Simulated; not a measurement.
# Fe4C4O12, PBE +U: a self-consistent calculation at fixed positions

Program: an electronic-structure code (development build), plane waves with its own PAW datasets. The cell matches entry 9000098 of the Crystallography Open Database, at 0.989 times its volume per atom.

## Input

Lengths are in Å, energies in eV and positions fractional. Keys for the starting density, mixing and convergence are left out.

```yaml
crystal:
  lattice:
    - [0.0, 2.69677226, 10.20986249]
    - [-2.33547519, -1.34838613, 10.20986249]
    - [2.33547519, -1.34838613, 10.20986249]
  atoms:
    - { symbol: Fe, position: [0.0, 0.0, 0.0], spin: 4.0 }
    - { symbol: Fe, position: [0.5, 0.5, 0.5], spin: 4.0 }
    - { symbol: Fe, position: [0.25, 0.25, 0.25], spin: -4.0 }
    - { symbol: Fe, position: [0.75, 0.75, 0.75], spin: -4.0 }
    - { symbol: C, position: [0.125, 0.125, 0.125] }
    - { symbol: C, position: [0.625, 0.625, 0.625] }
    - { symbol: C, position: [0.375, 0.375, 0.375] }
    - { symbol: C, position: [0.875, 0.875, 0.875] }
    - { symbol: O, position: [0.125, 0.8507, 0.3993] }
    - { symbol: O, position: [0.625, 0.3507, 0.8993] }
    - { symbol: O, position: [0.3993, 0.125, 0.8507] }
    - { symbol: O, position: [0.8993, 0.625, 0.3507] }
    - { symbol: O, position: [0.3507, 0.8993, 0.625] }
    - { symbol: O, position: [0.8507, 0.3993, 0.125] }
    - { symbol: O, position: [0.375, 0.6493, 0.1007] }
    - { symbol: O, position: [0.875, 0.1493, 0.6007] }
    - { symbol: O, position: [0.1007, 0.375, 0.6493] }
    - { symbol: O, position: [0.6007, 0.875, 0.1493] }
    - { symbol: O, position: [0.1493, 0.6007, 0.875] }
    - { symbol: O, position: [0.6493, 0.1007, 0.375] }
kpoints:
  mp_grid: { grid: [5, 5, 5], shift: [0.5, 0.5, 0.5] }
magnetization:
  spin_polarized: true
scf:
  occupations: { method: gaussian, width: 0.1047 }
hamiltonian:
  pseudopotentials: { kind: paw }
  xc: pbe
  hubbard:
    projectors: all-electron-ortho-atomic
    sites: [{ species: Fe, l: d, u_eff: 4.14 }]
basis:
  ecutwfc: 420
```

## Result

- Free energy: -25725.9790 eV per cell, -1286.2989 eV per atom (its zero depends on the PAW datasets)
- Energy extrapolated to zero smearing: -25725.9790 eV per cell
- Valence electrons: 152
- k-points at the start of the run: 63 (the crystal's symmetry wasn't imposed)
- Spin: collinear
- Total spin moment of the cell: about 0.0 μB

Electrons near each atom are the smooth valence density's integral over a sphere (radii in Å: Fe 1.40, C 1.06, O 0.95). The spheres may overlap, only waves up to 11 Å⁻¹ are summed, and the values aren't ionic charges. The spin moments are the program's own, from other spheres that don't overlap.

| Atom | Electrons | Spin moment, μB |
|---|---|---|
| Fe 1 | 15.30 | 3.47 |
| Fe 2 | 15.30 | 3.47 |
| Fe 3 | 15.30 | -3.47 |
| Fe 4 | 15.30 | -3.47 |
| C 5 | 6.02 | 0.00 |
| C 6 | 6.02 | 0.00 |
| C 7 | 6.02 | 0.00 |
| C 8 | 6.02 | 0.00 |
| O 9 | 6.00 | 0.00 |
| O 10 | 6.01 | 0.00 |
| O 11 | 6.00 | 0.00 |
| O 12 | 6.01 | 0.00 |
| O 13 | 6.00 | 0.00 |
| O 14 | 6.01 | 0.00 |
| O 15 | 6.01 | 0.00 |
| O 16 | 6.00 | 0.00 |
| O 17 | 6.01 | 0.00 |
| O 18 | 6.00 | 0.00 |
| O 19 | 6.01 | 0.00 |
| O 20 | 6.00 | 0.00 |

Long-wave Fourier components of the smooth valence density, as its integral over the cell times exp(-iG·r), in electrons:

| h k l | d, Å | Re | Im |
|---|---|---|---|
| 1 0 0 | 4.010 | 0.03 | 0.00 |
| 1 0 1 | 3.911 | 0.03 | 0.00 |
| 1 1 0 | 3.911 | 0.03 | 0.00 |
| 0 1 1 | 3.911 | -0.06 | 0.00 |
| 1 1 2 | 3.577 | 26.1 | 0.00 |
| 1 2 1 | 3.577 | 25.9 | 0.00 |
| 2 1 1 | 3.577 | 26.0 | 0.00 |
| 2 1 2 | 3.376 | -0.05 | 0.00 |
| 2 2 1 | 3.376 | 0.08 | 0.00 |
| 1 2 2 | 3.376 | -0.03 | 0.00 |
| 2 2 3 | 2.970 | -0.12 | 0.00 |
| 3 2 2 | 2.970 | 0.10 | 0.00 |
| 3 2 3 | 2.781 | 62.5 | 0.00 |
| 3 3 2 | 2.781 | 62.3 | 0.00 |

This state isn't known to be the ground state.
